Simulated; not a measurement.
# Ga3Mg3Tm3, r2SCAN: a self-consistent calculation at fixed positions

Program: an electronic-structure code (development build), plane waves with its own PAW datasets. The cell is a known structure type with other elements put in, at an estimated volume. It was generated, and needn't be a real material.

## Input

Lengths are in Å, energies in eV and positions fractional. Keys for the starting density, mixing and convergence are left out.

```yaml
crystal:
  lattice:
    - [7.30364414, 0.0, 0.0]
    - [-3.65182207, 6.32514641, 0.0]
    - [0.0, 0.0, 4.41562059]
  atoms:
    - { symbol: Ga, position: [0.3333, 0.6667, 0.5] }
    - { symbol: Ga, position: [0.6667, 0.3333, 0.5] }
    - { symbol: Ga, position: [0.0, 0.0, 0.0] }
    - { symbol: Mg, position: [0.2415, 0.0, 0.5] }
    - { symbol: Mg, position: [0.7585, 0.7585, 0.5] }
    - { symbol: Mg, position: [0.0, 0.2415, 0.5] }
    - { symbol: Tm, position: [0.57829, 0.0, 0.0] }
    - { symbol: Tm, position: [0.42171, 0.42171, 0.0] }
    - { symbol: Tm, position: [0.0, 0.57829, 0.0] }
kpoints:
  mp_grid: { grid: [3, 3, 4], shift: [0.0, 0.0, 0.0] }
magnetization:
  spin_polarized: true
scf:
  occupations: { method: fermi_dirac }
hamiltonian:
  pseudopotentials: { kind: paw }
  xc: r2scan
basis:
  ecutwfc: 500
```

## Result

- Free energy: -55923.2973 eV per cell, -6213.6997 eV per atom (its zero depends on the PAW datasets)
- Energy extrapolated to zero smearing: -55923.1455 eV per cell
- Valence electrons: 138
- k-points at the start of the run: 19 (the crystal's symmetry wasn't imposed)
- Spin: collinear
- Total spin moment of the cell: about 4.9 μB

Electrons near each atom are the smooth valence density's integral over a sphere (radii in Å: Ga 1.40, Mg 1.40, Tm 1.40). The spheres may overlap, only waves up to 11 Å⁻¹ are summed, and the values aren't ionic charges. The spin moments are the program's own, from other spheres that don't overlap.

| Atom | Electrons | Spin moment, μB |
|---|---|---|
| Ga 1 | 12.13 | 0.00 |
| Ga 2 | 12.13 | -0.01 |
| Ga 3 | 12.15 | 0.00 |
| Mg 4 | 8.96 | 0.00 |
| Mg 5 | 8.96 | 0.00 |
| Mg 6 | 8.96 | 0.00 |
| Tm 7 | 20.70 | 1.61 |
| Tm 8 | 20.71 | 1.61 |
| Tm 9 | 20.70 | 1.61 |

Long-wave Fourier components of the smooth valence density, as its integral over the cell times exp(-iG·r), in electrons:

| h k l | d, Å | Re | Im |
|---|---|---|---|
| 0 1 0 | 6.325 | -5.77 | 0.00 |
| 1 0 0 | 6.325 | -5.77 | 0.00 |
| 1 -1 0 | 6.325 | -5.79 | 0.00 |
| 0 0 1 | 4.416 | 20.5 | 0.00 |
| 1 1 0 | 3.652 | 2.61 | 16.2 |
| 1 -2 0 | 3.652 | 2.60 | 16.2 |
| 2 -1 0 | 3.652 | 2.60 | -16.2 |
| 0 1 1 | 3.621 | -1.54 | 0.00 |
| 0 1 -1 | 3.621 | -1.53 | 0.00 |
| 1 0 1 | 3.621 | -1.53 | 0.00 |
| 1 0 -1 | 3.621 | -1.54 | 0.00 |
| 1 -1 1 | 3.621 | -1.53 | 0.00 |
| 1 -1 -1 | 3.621 | -1.52 | 0.00 |
| 0 2 0 | 3.163 | 26.7 | 0.01 |

This state isn't known to be the ground state. An open f shell has many self-consistent states, and a run often ends in a higher one.
